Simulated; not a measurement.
# Yb4In2Ge4, PBE: a self-consistent calculation at fixed positions

Program: an electronic-structure code (development build), plane waves with its own PAW datasets. The cell is strained, with displaced atoms. It was generated, and needn't be a real material.

## Input

Lengths are in Å, energies in eV and positions fractional. Keys for the starting density, mixing and convergence are left out.

```yaml
crystal:
  lattice:
    - [7.191013, 0.217159, -0.071077]
    - [0.217159, 7.249835, -0.053374]
    - [-0.042483, -0.031902, 4.219833]
  atoms:
    - { symbol: Yb, position: [0.176291, 0.671118, 0.494178] }
    - { symbol: Yb, position: [0.322072, 0.175479, 0.491484] }
    - { symbol: Yb, position: [0.824922, 0.334631, 0.487361] }
    - { symbol: Yb, position: [0.682925, 0.834128, 0.511875] }
    - { symbol: In, position: [0.991327, 0.002528, 0.002464] }
    - { symbol: In, position: [0.505447, 0.497463, 0.004475] }
    - { symbol: Ge, position: [0.373547, 0.891236, 0.993884] }
    - { symbol: Ge, position: [0.128238, 0.375919, 0.009848] }
    - { symbol: Ge, position: [0.632557, 0.131169, 0.993862] }
    - { symbol: Ge, position: [0.87031, 0.623084, 0.00427] }
kpoints:
  mp_grid: { grid: [3, 3, 4], shift: [0.0, 0.0, 0.0] }
magnetization:
  spin_polarized: false
scf:
  occupations: { method: fermi_dirac }
  lower_state_search: "off"
hamiltonian:
  pseudopotentials: { kind: paw }
  xc: pbe
basis:
  ecutwfc: 420
```

## Result

- Free energy: -83561.2819 eV per cell, -8356.1282 eV per atom (its zero depends on the PAW datasets)
- Energy extrapolated to zero smearing: -83561.0549 eV per cell
- Valence electrons: 178
- k-points at the start of the run: 19
- Spin: not polarised

Electrons near each atom are the smooth valence density's integral over a sphere (radii in Å: Yb 1.40, In 1.40, Ge 1.40). The spheres may overlap, only waves up to 11 Å⁻¹ are summed, and the values aren't ionic charges.

| Atom | Electrons |
|---|---|
| Yb 1 | 22.07 |
| Yb 2 | 22.11 |
| Yb 3 | 22.08 |
| Yb 4 | 22.10 |
| In 5 | 11.50 |
| In 6 | 11.47 |
| Ge 7 | 13.06 |
| Ge 8 | 13.13 |
| Ge 9 | 13.12 |
| Ge 10 | 13.14 |

Long-wave Fourier components of the smooth valence density, as its integral over the cell times exp(-iG·r), in electrons:

| h k l | d, Å | Re | Im |
|---|---|---|---|
| 0 1 0 | 7.239 | -0.24 | -2.02 |
| 1 0 0 | 7.180 | 1.25 | 1.68 |
| 1 1 0 | 5.258 | -21.5 | 1.41 |
| 1 -1 0 | 4.952 | -19.4 | -1.25 |
| 0 0 1 | 4.219 | -12.6 | -2.40 |
| 1 0 -1 | 3.668 | 0.77 | 3.23 |
| 0 1 -1 | 3.667 | 3.76 | -3.93 |
| 0 1 1 | 3.623 | -2.15 | 1.47 |
| 0 2 0 | 3.620 | -19.1 | 1.69 |
| 1 0 1 | 3.607 | -2.61 | -1.18 |
| 2 0 0 | 3.590 | -29.6 | 1.30 |
| 1 1 -1 | 3.330 | 12.0 | -0.27 |
| 1 2 0 | 3.313 | -23.9 | 0.91 |
| 2 1 0 | 3.296 | 18.5 | 1.00 |

This state isn't known to be the ground state.
